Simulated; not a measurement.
# Ho2Cl4Rb2, a composed functional: a self-consistent calculation at fixed positions

Program: an electronic-structure code (development build), plane waves with its own PAW datasets. The cell is a known structure type with other elements put in, then strained and with its atoms displaced. It was generated, and needn't be a real material.

## Input

Lengths are in Å, energies in eV and positions fractional. Keys for the starting density, mixing and convergence are left out.

```yaml
crystal:
  lattice:
    - [-0.019541, 4.50971, -0.027392]
    - [7.681255, -2.288708, 0.055051]
    - [-0.041869, 0.048043, -7.806613]
  atoms:
    - { symbol: Ho, position: [0.123834, 0.202531, 0.26546] }
    - { symbol: Ho, position: [0.925606, 0.812033, 0.740056] }
    - { symbol: Cl, position: [0.015243, 0.011065, 0.000344] }
    - { symbol: Cl, position: [0.02488, 0.013244, 0.508488] }
    - { symbol: Cl, position: [0.308895, 0.612575, 0.76023] }
    - { symbol: Cl, position: [0.658382, 0.377615, 0.242013] }
    - { symbol: Rb, position: [0.66253, 0.262071, 0.740683] }
    - { symbol: Rb, position: [0.386664, 0.748439, 0.253235] }
kpoints:
  mp_grid: { grid: [4, 3, 3], shift: [0.5, 0.5, 0.5] }
magnetization:
  spin_polarized: false
scf:
  occupations: { method: fermi_dirac }
  lower_state_search: "off"
hamiltonian:
  pseudopotentials: { kind: paw }
  xc: { exchange: { b88: 0.52, slater: 0.48 }, correlation: lda }
basis:
  ecutwfc: 420
```

## Result

- Free energy: -33344.0606 eV per cell, -4168.0076 eV per atom (its zero depends on the PAW datasets)
- Energy extrapolated to zero smearing: -33343.4308 eV per cell
- Valence electrons: 88
- k-points at the start of the run: 18
- Spin: not polarised

Electrons near each atom are the smooth valence density's integral over a sphere (radii in Å: Ho 1.40, Cl 1.28, Rb 1.40). The spheres may overlap, only waves up to 11 Å⁻¹ are summed, and the values aren't ionic charges.

| Atom | Electrons |
|---|---|
| Ho 1 | 19.30 |
| Ho 2 | 19.23 |
| Cl 3 | 6.33 |
| Cl 4 | 6.42 |
| Cl 5 | 6.24 |
| Cl 6 | 6.30 |
| Rb 7 | 7.46 |
| Rb 8 | 7.45 |

Long-wave Fourier components of the smooth valence density, as its integral over the cell times exp(-iG·r), in electrons:

| h k l | d, Å | Re | Im |
|---|---|---|---|
| 0 0 1 | 7.806 | -2.99 | 0.36 |
| 0 1 0 | 7.671 | 15.6 | -1.84 |
| 0 1 -1 | 5.501 | 26.5 | -0.18 |
| 0 1 1 | 5.442 | -29.2 | 2.17 |
| 1 -1 0 | 4.337 | 26.0 | -2.64 |
| 1 0 0 | 4.316 | 24.4 | -4.79 |
| 0 0 2 | 3.903 | -42.2 | 0.28 |
| 0 2 0 | 3.836 | -24.7 | 1.56 |
| 1 -1 1 | 3.815 | 14.0 | -2.95 |
| 1 0 1 | 3.791 | -19.7 | 5.84 |
| 1 -1 -1 | 3.767 | -17.7 | 3.50 |
| 1 0 -1 | 3.764 | 15.8 | -4.57 |
| 0 1 -2 | 3.494 | 2.03 | 0.23 |
| 0 1 2 | 3.464 | 8.06 | -0.57 |

This state isn't known to be the ground state.
